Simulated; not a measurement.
# F4S4Cd6, a composed functional: a self-consistent calculation at fixed positions

Program: an electronic-structure code (development build), plane waves with its own PAW datasets. The cell is a slab in vacuum. It was generated, and needn't be a real material.

## Input

Lengths are in Å, energies in eV and positions fractional. Keys for the starting density, mixing and convergence are left out.

```yaml
crystal:
  lattice:
    - [6.875871, 0.0, 0.0]
    - [-2.414997, -6.735989, 0.0]
    - [0.0, 0.0, 21.67764644]
  atoms:
    - { symbol: F, position: [0.970013, 0.962935, 0.43599449] }
    - { symbol: F, position: [0.42203, 0.341706, 0.41976505] }
    - { symbol: F, position: [0.098541, 0.700603, 0.54111043] }
    - { symbol: F, position: [0.688829, 0.223775, 0.53380852] }
    - { symbol: S, position: [0.209722, 0.248861, 0.57133553] }
    - { symbol: S, position: [0.43652, 0.856872, 0.41851721] }
    - { symbol: S, position: [0.595578, 0.70272, 0.54319747] }
    - { symbol: S, position: [0.954616, 0.487691, 0.39210899] }
    - { symbol: Cd, position: [0.864213, 0.006529, 0.57049427] }
    - { symbol: Cd, position: [0.744695, 0.155418, 0.40047979] }
    - { symbol: Cd, position: [0.132952, 0.415879, 0.48024337] }
    - { symbol: Cd, position: [0.717939, 0.513839, 0.60789101] }
    - { symbol: Cd, position: [0.311861, 0.009071, 0.50621622] }
    - { symbol: Cd, position: [0.798832, 0.602818, 0.46686613] }
kpoints:
  mp_grid: { grid: [3, 3, 1], shift: [0.5, 0.0, 0.0] }
magnetization:
  spin_polarized: false
scf:
  occupations: { method: fermi_dirac }
  lower_state_search: "off"
hamiltonian:
  pseudopotentials: { kind: paw }
  xc: { exchange: b88, correlation: pbe }
efield:
  axis: 3
  dipole_correction: true
basis:
  ecutwfc: 420
```

## Result

- Free energy: -56502.1114 eV per cell, -4035.8651 eV per atom (its zero depends on the PAW datasets)
- Energy extrapolated to zero smearing: -56502.0854 eV per cell
- Valence electrons: 172
- k-points at the start of the run: 5
- Spin: not polarised

Electrons near each atom are the smooth valence density's integral over a sphere (radii in Å: F 0.96, S 1.32, Cd 1.40). The spheres may overlap, only waves up to 11 Å⁻¹ are summed, and the values aren't ionic charges.

| Atom | Electrons |
|---|---|
| F 1 | 6.62 |
| F 2 | 6.60 |
| F 3 | 6.65 |
| F 4 | 6.63 |
| S 5 | 5.33 |
| S 6 | 5.13 |
| S 7 | 5.38 |
| S 8 | 5.47 |
| Cd 9 | 18.72 |
| Cd 10 | 18.70 |
| Cd 11 | 18.67 |
| Cd 12 | 18.66 |
| Cd 13 | 18.62 |
| Cd 14 | 18.82 |

Long-wave Fourier components of the smooth valence density, as its integral over the cell times exp(-iG·r), in electrons:

| h k l | d, Å | Re | Im |
|---|---|---|---|
| 0 0 1 | 21.678 | -155 | -1.90 |
| 0 0 2 | 10.839 | 111 | 3.32 |
| 0 0 3 | 7.226 | -56.7 | -3.98 |
| 0 1 0 | 6.736 | -3.35 | -14.4 |
| 1 0 0 | 6.473 | 19.2 | 33.8 |
| 0 1 1 | 6.433 | -6.24 | 7.94 |
| 0 1 -1 | 6.433 | 9.77 | 15.2 |
| 1 0 1 | 6.202 | -22.1 | -25.3 |
| 1 0 -1 | 6.202 | -14.5 | -25.7 |
| 1 -1 0 | 5.733 | -1.93 | -13.3 |
| 0 1 2 | 5.721 | 14.0 | -1.50 |
| 0 1 -2 | 5.721 | -10.8 | -7.04 |
| 1 0 2 | 5.557 | 21.7 | 3.60 |
| 1 0 -2 | 5.557 | 9.87 | 4.98 |

This state isn't known to be the ground state.
